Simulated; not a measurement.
# Hg2Ir4, a composed functional: a self-consistent calculation at fixed positions

Program: an electronic-structure code (development build), plane waves with its own PAW datasets. The cell is a known structure type with other elements put in, at an estimated volume. It was generated, and needn't be a real material.

## Input

Lengths are in Å, energies in eV and positions fractional. Keys for the starting density, mixing and convergence are left out.

```yaml
crystal:
  lattice:
    - [0.0, 3.705388, 3.705388]
    - [3.705388, 0.0, 3.705388]
    - [3.705388, 3.705388, 0.0]
  atoms:
    - { symbol: Hg, position: [0.0, 0.0, 0.0] }
    - { symbol: Hg, position: [0.25, 0.25, 0.25] }
    - { symbol: Ir, position: [0.625, 0.625, 0.625] }
    - { symbol: Ir, position: [0.125, 0.625, 0.625] }
    - { symbol: Ir, position: [0.625, 0.625, 0.125] }
    - { symbol: Ir, position: [0.625, 0.125, 0.625] }
kpoints:
  mp_grid: { grid: [4, 4, 4], shift: [0.0, 0.0, 0.0] }
magnetization:
  spin_polarized: false
scf:
  occupations: { method: gaussian, width: 0.0373 }
  lower_state_search: "off"
hamiltonian:
  pseudopotentials: { kind: paw }
  xc: { exchange: { rpw86: 0.71, rpbe: 0.29 }, correlation: lyp }
basis:
  ecutwfc: 420
```

## Result

- Free energy: -75635.7633 eV per cell, -12605.9605 eV per atom (its zero depends on the PAW datasets)
- Energy extrapolated to zero smearing: -75635.7579 eV per cell
- Valence electrons: 108
- k-points at the start of the run: 8
- Spin: not polarised

Electrons near each atom are the smooth valence density's integral over a sphere (radii in Å: Hg 1.40, Ir 1.40). The spheres may overlap, only waves up to 11 Å⁻¹ are summed, and the values aren't ionic charges.

| Atom | Electrons |
|---|---|
| Hg 1 | 18.57 |
| Hg 2 | 18.57 |
| Ir 3 | 16.16 |
| Ir 4 | 16.16 |
| Ir 5 | 16.16 |
| Ir 6 | 16.16 |

Long-wave Fourier components of the smooth valence density, as its integral over the cell times exp(-iG·r), in electrons:

| h k l | d, Å | Re | Im |
|---|---|---|---|
| 0 0 1 | 4.279 | -2.61 | 2.61 |
| 0 1 0 | 4.279 | -2.61 | 2.61 |
| 1 0 0 | 4.279 | -2.61 | 2.61 |
| 1 1 1 | 4.279 | -2.61 | -2.61 |
| 0 1 -1 | 2.620 | 21.9 | 0.00 |
| 1 0 -1 | 2.620 | 21.9 | 0.00 |
| 1 1 2 | 2.620 | 21.9 | 0.00 |
| 1 2 1 | 2.620 | 21.9 | 0.00 |
| 1 -1 0 | 2.620 | 21.9 | 0.00 |
| 2 1 1 | 2.620 | 21.9 | 0.00 |
| 0 1 2 | 2.234 | 18.9 | 18.9 |
| 0 2 1 | 2.234 | 18.9 | 18.9 |
| 1 0 2 | 2.234 | 18.9 | 18.9 |
| 1 1 -1 | 2.234 | 18.9 | -18.9 |

This state isn't known to be the ground state.
